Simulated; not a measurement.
# Ru4S8, r2SCAN: a self-consistent calculation at fixed positions

Program: an electronic-structure code (development build), plane waves with its own PAW datasets. The cell matches entry 9014753 of the Crystallography Open Database, at 0.978 times its volume per atom.

## Input

Lengths are in Å, energies in eV and positions fractional. Keys for the starting density, mixing and convergence are left out.

```yaml
crystal:
  lattice:
    - [6.58594095, 0.0, 0.0]
    - [0.0, 6.58594095, 0.0]
    - [0.0, 0.0, 6.58594095]
  atoms:
    - { symbol: Ru, position: [0.0, 0.0, 0.0] }
    - { symbol: Ru, position: [0.5, 0.0, 0.5] }
    - { symbol: Ru, position: [0.5, 0.5, 0.0] }
    - { symbol: Ru, position: [0.0, 0.5, 0.5] }
    - { symbol: S, position: [0.625, 0.625, 0.625] }
    - { symbol: S, position: [0.875, 0.375, 0.125] }
    - { symbol: S, position: [0.125, 0.875, 0.375] }
    - { symbol: S, position: [0.375, 0.125, 0.875] }
    - { symbol: S, position: [0.375, 0.375, 0.375] }
    - { symbol: S, position: [0.125, 0.625, 0.875] }
    - { symbol: S, position: [0.875, 0.125, 0.625] }
    - { symbol: S, position: [0.625, 0.875, 0.125] }
kpoints:
  mp_grid: { grid: [3, 3, 3], shift: [0.0, 0.0, 0.0] }
magnetization:
  spin_polarized: false
scf:
  occupations: { method: fermi_dirac, width: 0.0987 }
  lower_state_search: "off"
hamiltonian:
  pseudopotentials: { kind: paw }
  xc: r2scan
basis:
  ecutwfc: 500
```

## Result

- Free energy: -30803.0275 eV per cell, -2566.9190 eV per atom (its zero depends on the PAW datasets)
- Energy extrapolated to zero smearing: -30802.9775 eV per cell
- Valence electrons: 112
- k-points at the start of the run: 4
- Spin: not polarised

Electrons near each atom are the smooth valence density's integral over a sphere (radii in Å: Ru 1.40, S 1.32). The spheres may overlap, only waves up to 11 Å⁻¹ are summed, and the values aren't ionic charges.

| Atom | Electrons |
|---|---|
| Ru 1 | 14.51 |
| Ru 2 | 14.51 |
| Ru 3 | 14.51 |
| Ru 4 | 14.51 |
| S 5 | 4.97 |
| S 6 | 4.97 |
| S 7 | 4.97 |
| S 8 | 4.97 |
| S 9 | 4.97 |
| S 10 | 4.97 |
| S 11 | 4.97 |
| S 12 | 4.97 |

Long-wave Fourier components of the smooth valence density, as its integral over the cell times exp(-iG·r), in electrons:

| h k l | d, Å | Re | Im |
|---|---|---|---|
| 1 1 1 | 3.802 | 35.7 | 0.00 |
| 1 1 -1 | 3.802 | 35.7 | 0.00 |
| 1 -1 1 | 3.802 | 35.7 | 0.00 |
| 1 -1 -1 | 3.802 | 35.7 | 0.00 |
| 0 0 2 | 3.293 | 41.3 | 0.00 |
| 0 2 0 | 3.293 | 41.3 | 0.00 |
| 2 0 0 | 3.293 | 41.3 | 0.00 |
| 0 2 1 | 2.945 | 13.6 | 0.00 |
| 0 2 -1 | 2.945 | -13.6 | 0.00 |
| 1 0 2 | 2.945 | 13.6 | 0.00 |
| 1 0 -2 | 2.945 | -13.6 | 0.00 |
| 2 1 0 | 2.945 | 13.6 | 0.00 |
| 2 -1 0 | 2.945 | -13.6 | 0.00 |
| 1 1 2 | 2.689 | -8.09 | 0.00 |

This state isn't known to be the ground state.
